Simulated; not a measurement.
# O7SrFe2Si2, r2SCAN: a self-consistent calculation at fixed positions

Program: an electronic-structure code (development build), plane waves with its own PAW datasets. The cell is a known structure type with other elements put in, at an estimated volume. It was generated, and needn't be a real material.

## Input

Lengths are in Å, energies in eV and positions fractional. Keys for the starting density, mixing and convergence are left out.

```yaml
crystal:
  lattice:
    - [2.52055509, 4.36572226, 0.0]
    - [-2.52055509, 4.36572226, 0.0]
    - [0.0, -2.91047752, 8.20186255]
  atoms:
    - { symbol: O, position: [0.5, 0.4999, 0.4999] }
    - { symbol: O, position: [0.3205, 0.9572, 0.7927] }
    - { symbol: O, position: [0.515, 0.3205, 0.7927] }
    - { symbol: O, position: [0.9572, 0.515, 0.7927] }
    - { symbol: O, position: [0.485, 0.0428, 0.2073] }
    - { symbol: O, position: [0.0428, 0.6795, 0.2073] }
    - { symbol: O, position: [0.6795, 0.485, 0.2073] }
    - { symbol: Sr, position: [0.0, 0.0, 0.0] }
    - { symbol: Fe, position: [0.5704, 0.5703, 0.7111] }
    - { symbol: Fe, position: [0.4296, 0.4297, 0.2889] }
    - { symbol: Si, position: [0.7353, 0.7352, 0.2058] }
    - { symbol: Si, position: [0.2647, 0.2648, 0.7942] }
kpoints:
  mp_grid: { grid: [4, 4, 3], shift: [0.5, 0.5, 0.0] }
magnetization:
  spin_polarized: false
scf:
  occupations: { method: fermi_dirac }
  lower_state_search: "off"
hamiltonian:
  pseudopotentials: { kind: paw }
  xc: r2scan
basis:
  ecutwfc: 500
```

## Result

- Free energy: -17781.3649 eV per cell, -1481.7804 eV per atom (its zero depends on the PAW datasets)
- Energy extrapolated to zero smearing: -17781.2280 eV per cell
- Valence electrons: 92
- k-points at the start of the run: 24
- Spin: not polarised

Electrons near each atom are the smooth valence density's integral over a sphere (radii in Å: O 0.95, Sr 1.40, Fe 1.40, Si 1.40). The spheres may overlap, only waves up to 11 Å⁻¹ are summed, and the values aren't ionic charges.

| Atom | Electrons |
|---|---|
| O 1 | 5.75 |
| O 2 | 6.08 |
| O 3 | 6.08 |
| O 4 | 6.08 |
| O 5 | 6.08 |
| O 6 | 6.08 |
| O 7 | 6.08 |
| Sr 8 | 7.99 |
| Fe 9 | 17.56 |
| Fe 10 | 17.56 |
| Si 11 | 9.41 |
| Si 12 | 9.41 |

Long-wave Fourier components of the smooth valence density, as its integral over the cell times exp(-iG·r), in electrons:

| h k l | d, Å | Re | Im |
|---|---|---|---|
| 0 0 1 | 8.202 | 6.52 | 0.00 |
| 0 1 0 | 4.299 | -28.1 | 0.00 |
| 1 0 0 | 4.299 | -28.1 | 0.00 |
| 1 1 -1 | 4.299 | -28.1 | 0.00 |
| 0 1 -1 | 4.114 | 17.7 | 0.00 |
| 1 0 -1 | 4.114 | 17.7 | 0.00 |
| 1 1 0 | 4.114 | 17.7 | 0.00 |
| 0 0 2 | 4.101 | -41.7 | 0.01 |
| 0 1 1 | 3.560 | 12.2 | 0.01 |
| 1 0 1 | 3.560 | 12.2 | 0.00 |
| 1 1 -2 | 3.560 | 12.2 | 0.00 |
| 0 1 -2 | 3.266 | 14.4 | 0.00 |
| 1 0 -2 | 3.266 | 14.4 | 0.01 |
| 1 1 1 | 3.266 | 14.4 | -0.01 |

This state isn't known to be the ground state.
